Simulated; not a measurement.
# Eu2F6TaLi, PBE +U: a self-consistent calculation at fixed positions

Program: an electronic-structure code (development build), plane waves with its own PAW datasets. The cell is a known structure type with other elements put in, at an estimated volume. It was generated, and needn't be a real material.

## Input

Lengths are in Å, energies in eV and positions fractional. Keys for the starting density, mixing and convergence are left out.

```yaml
crystal:
  lattice:
    - [0.0, 4.09809619, 4.09809619]
    - [4.09809619, 0.0, 4.09809619]
    - [4.09809619, 4.09809619, 0.0]
  atoms:
    - { symbol: Eu, position: [0.25, 0.25, 0.25] }
    - { symbol: Eu, position: [0.75, 0.75, 0.75] }
    - { symbol: F, position: [0.762, 0.238, 0.238] }
    - { symbol: F, position: [0.238, 0.762, 0.238] }
    - { symbol: F, position: [0.238, 0.762, 0.762] }
    - { symbol: F, position: [0.762, 0.238, 0.762] }
    - { symbol: F, position: [0.238, 0.238, 0.762] }
    - { symbol: F, position: [0.762, 0.762, 0.238] }
    - { symbol: Ta, position: [0.0, 0.0, 0.0] }
    - { symbol: Li, position: [0.5, 0.5, 0.5] }
kpoints:
  mp_grid: { grid: [4, 4, 4], shift: [0.0, 0.0, 0.0] }
magnetization:
  spin_polarized: true
scf:
  occupations: { method: cold, width: 0.0224 }
hamiltonian:
  pseudopotentials: { kind: paw }
  xc: pbe
  hubbard: { projectors: atomic, sites: [{ species: Eu, l: f, u_eff: 6.75 }] }
basis:
  ecutwfc: 420
```

## Result

- Free energy: -32525.4330 eV per cell, -3252.5433 eV per atom (its zero depends on the PAW datasets)
- Energy extrapolated to zero smearing: -32525.4324 eV per cell
- Valence electrons: 92
- k-points at the start of the run: 8
- Spin: collinear
- Total spin moment of the cell: about 17.5 μB

Electrons near each atom are the smooth valence density's integral over a sphere (radii in Å: Eu 1.40, F 0.96, Ta 1.40, Li 1.40). The spheres may overlap, only waves up to 11 Å⁻¹ are summed, and the values aren't ionic charges. The spin moments are the program's own, from other spheres that don't overlap.

| Atom | Electrons | Spin moment, μB |
|---|---|---|
| Eu 1 | 14.89 | 7.10 |
| Eu 2 | 14.89 | 7.10 |
| F 3 | 6.77 | 0.04 |
| F 4 | 6.77 | 0.04 |
| F 5 | 6.77 | 0.04 |
| F 6 | 6.77 | 0.04 |
| F 7 | 6.77 | 0.04 |
| F 8 | 6.77 | 0.04 |
| Ta 9 | 12.43 | 0.75 |
| Li 10 | 2.91 | 0.01 |

Long-wave Fourier components of the smooth valence density, as its integral over the cell times exp(-iG·r), in electrons:

| h k l | d, Å | Re | Im |
|---|---|---|---|
| 0 0 1 | 4.732 | 10.2 | 0.00 |
| 0 1 0 | 4.732 | 10.2 | 0.00 |
| 1 0 0 | 4.732 | 10.2 | 0.00 |
| 1 1 1 | 4.732 | 10.2 | 0.00 |
| 0 1 1 | 4.098 | -1.08 | 0.00 |
| 1 0 1 | 4.098 | -1.08 | 0.00 |
| 1 1 0 | 4.098 | -1.08 | 0.00 |
| 0 1 -1 | 2.898 | 16.8 | 0.00 |
| 1 0 -1 | 2.898 | 16.8 | 0.00 |
| 1 1 2 | 2.898 | 16.8 | 0.00 |
| 1 2 1 | 2.898 | 16.8 | 0.00 |
| 1 -1 0 | 2.898 | 16.8 | 0.00 |
| 2 1 1 | 2.898 | 16.8 | 0.00 |
| 0 1 2 | 2.471 | 2.82 | 0.00 |

This state isn't known to be the ground state.
